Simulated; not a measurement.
# TeNi3O6, LDA +U: a self-consistent calculation at fixed positions

Program: an electronic-structure code (development build), plane waves with its own PAW datasets. The cell is disordered. It was generated, and needn't be a real material.

## Input

Lengths are in Å, energies in eV and positions fractional. Keys for the starting density, mixing and convergence are left out.

```yaml
crystal:
  lattice:
    - [5.34831, -0.100668, -0.126565]
    - [-0.305392, 4.791605, -0.253013]
    - [0.176952, 0.245608, 4.12434]
  atoms:
    - { symbol: Te, position: [0.076582, 0.178921, 0.704904] }
    - { symbol: Ni, position: [0.679747, 0.984856, 0.349673] }
    - { symbol: Ni, position: [0.115286, 0.824272, 0.205045] }
    - { symbol: Ni, position: [0.6509, 0.441529, 0.668053] }
    - { symbol: O, position: [0.47225, 0.708545, 0.010617] }
    - { symbol: O, position: [0.745743, 0.564484, 0.165666] }
    - { symbol: O, position: [0.449248, 0.090407, 0.937333] }
    - { symbol: O, position: [0.014606, 0.367494, 0.205845] }
    - { symbol: O, position: [0.347824, 0.831482, 0.639796] }
    - { symbol: O, position: [0.321741, 0.469774, 0.360487] }
kpoints:
  mp_grid: { grid: [4, 4, 4], shift: [0.0, 0.0, 0.5] }
magnetization:
  spin_polarized: false
scf:
  occupations: { method: fermi_dirac }
  lower_state_search: "off"
hamiltonian:
  pseudopotentials: { kind: paw }
  xc: lda
  hubbard: { projectors: atomic, sites: [{ species: Ni, l: d, u_eff: 1.04 }] }
basis:
  ecutwfc: 420
```

## Result

- Free energy: -27454.5349 eV per cell, -2745.4535 eV per atom (its zero depends on the PAW datasets)
- Energy extrapolated to zero smearing: -27454.3803 eV per cell
- Valence electrons: 106
- k-points at the start of the run: 32
- Spin: not polarised

Electrons near each atom are the smooth valence density's integral over a sphere (radii in Å: Te 1.40, Ni 1.38, O 0.95). The spheres may overlap, only waves up to 11 Å⁻¹ are summed, and the values aren't ionic charges.

| Atom | Electrons |
|---|---|
| Te 1 | 14.07 |
| Ni 2 | 17.43 |
| Ni 3 | 17.56 |
| Ni 4 | 17.45 |
| O 5 | 5.44 |
| O 6 | 5.42 |
| O 7 | 5.44 |
| O 8 | 5.50 |
| O 9 | 5.44 |
| O 10 | 5.42 |

Eigenvalues of the Hubbard occupation matrices (for one spin):

- Ni 2 3d: 0.80 0.85 0.90 0.95 0.97
- Ni 3 3d: 0.83 0.88 0.89 0.91 0.96
- Ni 4 3d: 0.80 0.83 0.90 0.94 0.97

Long-wave Fourier components of the smooth valence density, as its integral over the cell times exp(-iG·r), in electrons:

| h k l | d, Å | Re | Im |
|---|---|---|---|
| 1 0 0 | 5.332 | -3.36 | 4.15 |
| 0 1 0 | 4.792 | 5.68 | 2.70 |
| 0 0 1 | 4.135 | -8.37 | -10.3 |
| 1 -1 0 | 3.717 | -1.73 | -3.35 |
| 1 1 0 | 3.429 | 13.3 | -10.5 |
| 1 0 1 | 3.297 | 3.23 | -19.5 |
| 1 0 -1 | 3.239 | 4.30 | 0.63 |
| 0 1 1 | 3.139 | 21.2 | -3.94 |
| 0 1 -1 | 3.122 | -21.8 | 19.2 |
| 1 -1 1 | 2.776 | 4.77 | 2.86 |
| 1 -1 -1 | 2.753 | -9.97 | -19.2 |
| 2 0 0 | 2.666 | -2.86 | -31.8 |
| 1 1 1 | 2.660 | 23.5 | 1.18 |
| 1 1 -1 | 2.619 | -29.7 | -10.5 |

This state isn't known to be the ground state.
